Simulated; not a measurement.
# Ba8O7, PBE: a self-consistent calculation at fixed positions

Program: an electronic-structure code (development build), plane waves with its own PAW datasets. The cell is a crystal's, with a point defect. It was generated, and needn't be a real material.

## Input

Lengths are in Å, energies in eV and positions fractional. Keys for the starting density, mixing and convergence are left out.

```yaml
crystal:
  lattice:
    - [0.0, 5.5119107, 5.5119107]
    - [5.5119107, 0.0, 5.5119107]
    - [5.5119107, 5.5119107, 0.0]
  atoms:
    - { symbol: Ba, position: [0.0, 0.0, 0.0] }
    - { symbol: Ba, position: [0.0, 0.0, 0.5], spin: 0.1667 }
    - { symbol: Ba, position: [0.0, 0.5, 0.0], spin: 0.1667 }
    - { symbol: Ba, position: [0.0, 0.5, 0.5], spin: 0.1667 }
    - { symbol: Ba, position: [0.5, 0.0, 0.0], spin: 0.1667 }
    - { symbol: Ba, position: [0.5, 0.0, 0.5], spin: 0.1667 }
    - { symbol: Ba, position: [0.5, 0.5, 0.0], spin: 0.1667 }
    - { symbol: Ba, position: [0.5, 0.5, 0.5] }
    - { symbol: O, position: [0.25, 0.25, 0.25] }
    - { symbol: O, position: [0.25, 0.25, 0.75] }
    - { symbol: O, position: [0.25, 0.75, 0.25] }
    - { symbol: O, position: [0.25, 0.75, 0.75] }
    - { symbol: O, position: [0.75, 0.25, 0.25] }
    - { symbol: O, position: [0.75, 0.25, 0.75] }
    - { symbol: O, position: [0.75, 0.75, 0.25] }
kpoints:
  mp_grid: { grid: [3, 3, 3], shift: [0.0, 0.0, 0.0] }
magnetization:
  spin_polarized: true
scf:
  occupations: { method: gaussian, width: 0.0446 }
hamiltonian:
  pseudopotentials: { kind: paw }
  xc: pbe
basis:
  ecutwfc: 420
total_charge: 1
```

## Result

- Free energy: -51596.2105 eV per cell, -3439.7474 eV per atom (its zero depends on the PAW datasets)
- Energy extrapolated to zero smearing: -51596.2105 eV per cell
- Valence electrons: 121
- k-points at the start of the run: 4
- Spin: collinear
- Total spin moment of the cell: about -1.0 μB

Electrons near each atom are the smooth valence density's integral over a sphere (radii in Å: Ba 1.40, O 0.95). The spheres may overlap, only waves up to 11 Å⁻¹ are summed, and the values aren't ionic charges. The spin moments are the program's own, from other spheres that don't overlap.

| Atom | Electrons | Spin moment, μB |
|---|---|---|
| Ba 1 | 7.42 | 0.00 |
| Ba 2 | 7.40 | -0.03 |
| Ba 3 | 7.40 | -0.03 |
| Ba 4 | 7.40 | -0.03 |
| Ba 5 | 7.40 | -0.03 |
| Ba 6 | 7.40 | -0.03 |
| Ba 7 | 7.40 | -0.03 |
| Ba 8 | 7.42 | 0.00 |
| O 9 | 5.56 | -0.05 |
| O 10 | 5.57 | 0.00 |
| O 11 | 5.57 | 0.00 |
| O 12 | 5.57 | 0.00 |
| O 13 | 5.57 | 0.00 |
| O 14 | 5.57 | 0.00 |
| O 15 | 5.57 | 0.00 |

Long-wave Fourier components of the smooth valence density, as its integral over the cell times exp(-iG·r), in electrons:

| h k l | d, Å | Re | Im |
|---|---|---|---|
| 0 0 1 | 6.365 | 0.00 | -5.81 |
| 0 1 0 | 6.365 | 0.00 | -5.81 |
| 1 0 0 | 6.365 | 0.00 | -5.81 |
| 1 1 1 | 6.365 | 0.00 | 5.81 |
| 0 1 1 | 5.512 | 5.84 | 0.00 |
| 1 0 1 | 5.512 | 5.84 | 0.00 |
| 1 1 0 | 5.512 | 5.84 | 0.00 |
| 0 1 -1 | 3.897 | -5.19 | 0.00 |
| 1 0 -1 | 3.897 | -5.19 | 0.00 |
| 1 1 2 | 3.897 | -5.19 | 0.00 |
| 1 2 1 | 3.897 | -5.19 | 0.00 |
| 1 -1 0 | 3.897 | -5.19 | 0.00 |
| 2 1 1 | 3.897 | -5.19 | 0.00 |
| 0 1 2 | 3.324 | 0.00 | 4.81 |

This state isn't known to be the ground state.
